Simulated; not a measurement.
# MnN, PBE +U: a self-consistent calculation at fixed positions

Program: an electronic-structure code (development build), plane waves with its own PAW datasets. The cell is a known structure type with other elements put in, at an estimated volume. It was generated, and needn't be a real material.

## Input

Lengths are in Å, energies in eV and positions fractional. Keys for the starting density, mixing and convergence are left out.

```yaml
crystal:
  lattice:
    - [0.0, 2.23694906, 2.23694906]
    - [2.23694906, 0.0, 2.23694906]
    - [2.23694906, 2.23694906, 0.0]
  atoms:
    - { symbol: Mn, position: [0.0, 0.0, 0.0], spin: 4.0 }
    - { symbol: "N", position: [0.25, 0.25, 0.25] }
kpoints:
  mp_grid: { grid: [7, 7, 7], shift: [0.0, 0.0, 0.0] }
magnetization:
  spin_polarized: true
scf:
  occupations: { method: fermi_dirac }
hamiltonian:
  pseudopotentials: { kind: paw }
  xc: pbe
  hubbard:
    projectors: all-electron-ortho-atomic
    sites: [{ species: Mn, l: d, u_eff: 5.9 }]
basis:
  ecutwfc: 420
```

## Result

- Free energy: -4280.1245 eV per cell, -2140.0623 eV per atom (its zero depends on the PAW datasets)
- Energy extrapolated to zero smearing: -4280.1111 eV per cell
- Valence electrons: 20
- k-points at the start of the run: 20
- Spin: collinear
- Total spin moment of the cell: about 4.0 μB

Electrons near each atom are the smooth valence density's integral over a sphere (radii in Å: Mn 1.40, N 1.02). The spheres may overlap, only waves up to 11 Å⁻¹ are summed, and the values aren't ionic charges. The spin moments are the program's own, from other spheres that don't overlap.

| Atom | Electrons | Spin moment, μB |
|---|---|---|
| Mn 1 | 15.11 | 3.58 |
| N 2 | 5.04 | -0.33 |

Eigenvalues of the Hubbard occupation matrices (spin up; spin down):

- Mn 1 3d: 0.92 0.92 0.92 0.98 0.98; 0.05 0.05 0.12 0.12 0.12

Long-wave Fourier components of the smooth valence density, as its integral over the cell times exp(-iG·r), in electrons:

| h k l | d, Å | Re | Im |
|---|---|---|---|
| 0 0 1 | 2.583 | 9.33 | -3.05 |
| 0 1 0 | 2.583 | 9.33 | -3.05 |
| 1 0 0 | 2.583 | 9.33 | -3.05 |
| 1 1 1 | 2.583 | 9.33 | 3.05 |
| 0 1 1 | 2.237 | 5.86 | 0.00 |
| 1 0 1 | 2.237 | 5.86 | 0.00 |
| 1 1 0 | 2.237 | 5.86 | 0.00 |
| 0 1 -1 | 1.582 | 6.89 | 0.00 |
| 1 0 -1 | 1.582 | 6.89 | 0.00 |
| 1 1 2 | 1.582 | 6.89 | 0.00 |
| 1 -1 0 | 1.582 | 6.89 | 0.00 |
| 1 2 1 | 1.582 | 6.89 | 0.00 |
| 2 1 1 | 1.582 | 6.89 | 0.00 |
| 1 1 -1 | 1.349 | 4.35 | -0.71 |

This state isn't known to be the ground state.
